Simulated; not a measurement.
# EuF4CH3, BLYP: a self-consistent calculation at fixed positions

Program: an electronic-structure code (development build), plane waves with its own PAW datasets. The system is an isolated atom, molecule or cluster in a periodic box.

## Input

Lengths are in Å, energies in eV and positions fractional. Keys for the starting density, mixing and convergence are left out.

```yaml
crystal:
  lattice:
    - [14.654645, 0.0, 0.0]
    - [0.0, 15.767519, 0.0]
    - [0.0, 0.0, 14.094818]
  atoms:
    - { symbol: Eu, position: [0.501535795, 0.514924763, 0.458081128], spin: 7 }
    - { symbol: F, position: [0.649585243, 0.476363473, 0.371329043] }
    - { symbol: F, position: [0.350414757, 0.522561642, 0.364332758] }
    - { symbol: F, position: [0.500738141, 0.544833363, 0.635667242] }
    - { symbol: F, position: [0.532510989, 0.674317562, 0.421971854] }
    - { symbol: C, position: [0.470225148, 0.359324008, 0.486720905] }
    - { symbol: H, position: [0.432407543, 0.331569675, 0.434344305] }
    - { symbol: H, position: [0.536078402, 0.325682438, 0.500620112] }
    - { symbol: H, position: [0.434943198, 0.35552624, 0.553881691] }
kpoints:
  mp_grid: { grid: [1, 1, 1], shift: [0.0, 0.0, 0.0] }
magnetization:
  spin_polarized: true
scf:
  occupations: { method: fermi_dirac }
hamiltonian:
  pseudopotentials: { kind: paw }
  xc: blyp
basis:
  ecutwfc: 420
```

## Result

- Free energy: -12327.6650 eV per cell, -1369.7406 eV per atom (its zero depends on the PAW datasets)
- Energy extrapolated to zero smearing: -12327.4521 eV per cell
- Valence electrons: 52
- k-points at the start of the run: 1
- Spin: collinear
- Total spin moment of the cell: about 4.0 μB

Electrons near each atom are the smooth valence density's integral over a sphere (radii in Å: Eu 1.40, F 0.96, C 1.06, H 0.66). The spheres may overlap, only waves up to 11 Å⁻¹ are summed, and the values aren't ionic charges. The spin moments are the program's own, from other spheres that don't overlap.

| Atom | Electrons | Spin moment, μB |
|---|---|---|
| Eu 1 | 14.42 | 6.18 |
| F 2 | 6.49 | -0.35 |
| F 3 | 6.49 | -0.35 |
| F 4 | 6.50 | -0.33 |
| F 5 | 6.46 | -0.45 |
| C 6 | 4.32 | -0.13 |
| H 7 | 0.95 | 0.00 |
| H 8 | 0.82 | 0.00 |
| H 9 | 0.87 | 0.00 |

Long-wave Fourier components of the smooth valence density, as its integral over the cell times exp(-iG·r), in electrons:

| h k l | d, Å | Re | Im |
|---|---|---|---|
| 0 1 0 | 15.768 | -44.0 | 4.42 |
| 1 0 0 | 14.655 | -44.7 | 0.37 |
| 0 0 1 | 14.095 | -42.3 | -13.0 |
| 1 1 0 | 10.734 | 36.6 | -4.52 |
| 1 -1 0 | 10.734 | 37.8 | 4.41 |
| 0 1 1 | 10.508 | 36.7 | 7.92 |
| 0 1 -1 | 10.508 | 33.7 | -13.9 |
| 1 0 1 | 10.159 | 37.6 | 7.95 |
| 1 0 -1 | 10.159 | 36.8 | -8.80 |
| 1 1 1 | 8.540 | -31.1 | -3.73 |
| 1 1 -1 | 8.540 | -28.0 | 10.2 |
| 1 -1 1 | 8.540 | -30.1 | -8.78 |
| 1 -1 -1 | 8.540 | -32.8 | 3.00 |
| 0 2 0 | 7.884 | 27.7 | -5.96 |

This state isn't known to be the ground state.
